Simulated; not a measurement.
# F7Co, a composed functional +U: a self-consistent calculation at fixed positions

Program: an electronic-structure code (development build), plane waves with its own PAW datasets. The cell is a known structure type with other elements put in, then strained and with its atoms displaced. It was generated, and needn't be a real material.

## Input

Lengths are in Å, energies in eV and positions fractional. Keys for the starting density, mixing and convergence are left out.

```yaml
crystal:
  lattice:
    - [4.986267, -0.102838, 0.011544]
    - [-2.582194, 4.468591, 0.032744]
    - [0.070002, -2.903832, 4.479236]
  atoms:
    - { symbol: F, position: [0.001087, 0.01341, 0.995692] }
    - { symbol: Co, position: [0.504968, 0.003115, 0.492145], spin: 3.0 }
    - { symbol: F, position: [0.232573, 0.869692, 0.748806] }
    - { symbol: F, position: [0.892967, 0.141501, 0.782109] }
    - { symbol: F, position: [0.645631, 0.534965, 0.739131] }
    - { symbol: F, position: [0.763436, 0.114816, 0.254786] }
    - { symbol: F, position: [0.125778, 0.914504, 0.25305] }
    - { symbol: F, position: [0.361418, 0.492001, 0.268448] }
kpoints:
  mp_grid: { grid: [5, 5, 4], shift: [0.0, 0.5, 0.0] }
magnetization:
  spin_polarized: true
scf:
  occupations: { method: fermi_dirac, width: 0.0442 }
hamiltonian:
  pseudopotentials: { kind: paw }
  xc: { exchange: { b88: 0.51, rpw86: 0.49 }, correlation: vwn5 }
  hubbard:
    sites: [{ species: Co, l: d, u_eff: 6.42 }]
    projectors: all-electron-ortho-atomic
basis:
  ecutwfc: 420
```

## Result

- Free energy: -10906.5049 eV per cell, -1363.3131 eV per atom (its zero depends on the PAW datasets)
- Energy extrapolated to zero smearing: -10906.5013 eV per cell
- Valence electrons: 66
- k-points at the start of the run: 51
- Spin: collinear
- Total spin moment of the cell: about 4.0 μB

Electrons near each atom are the smooth valence density's integral over a sphere (radii in Å: F 0.96, Co 1.39). The spheres may overlap, only waves up to 11 Å⁻¹ are summed, and the values aren't ionic charges. The spin moments are the program's own, from other spheres that don't overlap.

| Atom | Electrons | Spin moment, μB |
|---|---|---|
| F 1 | 6.32 | 0.62 |
| Co 2 | 16.45 | 2.27 |
| F 3 | 6.52 | 0.28 |
| F 4 | 6.51 | 0.28 |
| F 5 | 6.50 | 0.25 |
| F 6 | 6.59 | 0.01 |
| F 7 | 6.52 | -0.14 |
| F 8 | 6.53 | 0.04 |

Eigenvalues of the Hubbard occupation matrices (spin up; spin down):

- Co 2 3d: 0.82 0.92 1.00 1.00 1.00; 0.05 0.10 0.14 0.97 0.97

Long-wave Fourier components of the smooth valence density, as its integral over the cell times exp(-iG·r), in electrons:

| h k l | d, Å | Re | Im |
|---|---|---|---|
| 0 0 1 | 4.504 | -8.47 | -0.71 |
| 1 -1 0 | 4.204 | -5.31 | 1.62 |
| 0 1 -1 | 4.174 | -4.07 | 1.13 |
| 1 0 0 | 4.083 | -5.45 | 0.03 |
| 0 1 0 | 3.726 | 24.4 | -0.88 |
| 1 -1 1 | 3.690 | 23.9 | 0.85 |
| 1 0 -1 | 3.586 | 25.2 | -1.07 |
| 1 -1 -1 | 2.689 | 10.8 | 1.31 |
| 1 0 1 | 2.665 | 13.1 | 1.65 |
| 0 1 -2 | 2.660 | 9.52 | -3.29 |
| 1 -2 1 | 2.580 | 3.87 | -0.78 |
| 2 -1 0 | 2.492 | 2.95 | -0.30 |
| 1 1 -1 | 2.490 | 1.67 | -1.49 |
| 0 1 1 | 2.324 | -6.91 | -2.61 |

A later search on this cell and these settings reached a state 6.5 meV per atom lower, so the state above isn't the ground state.
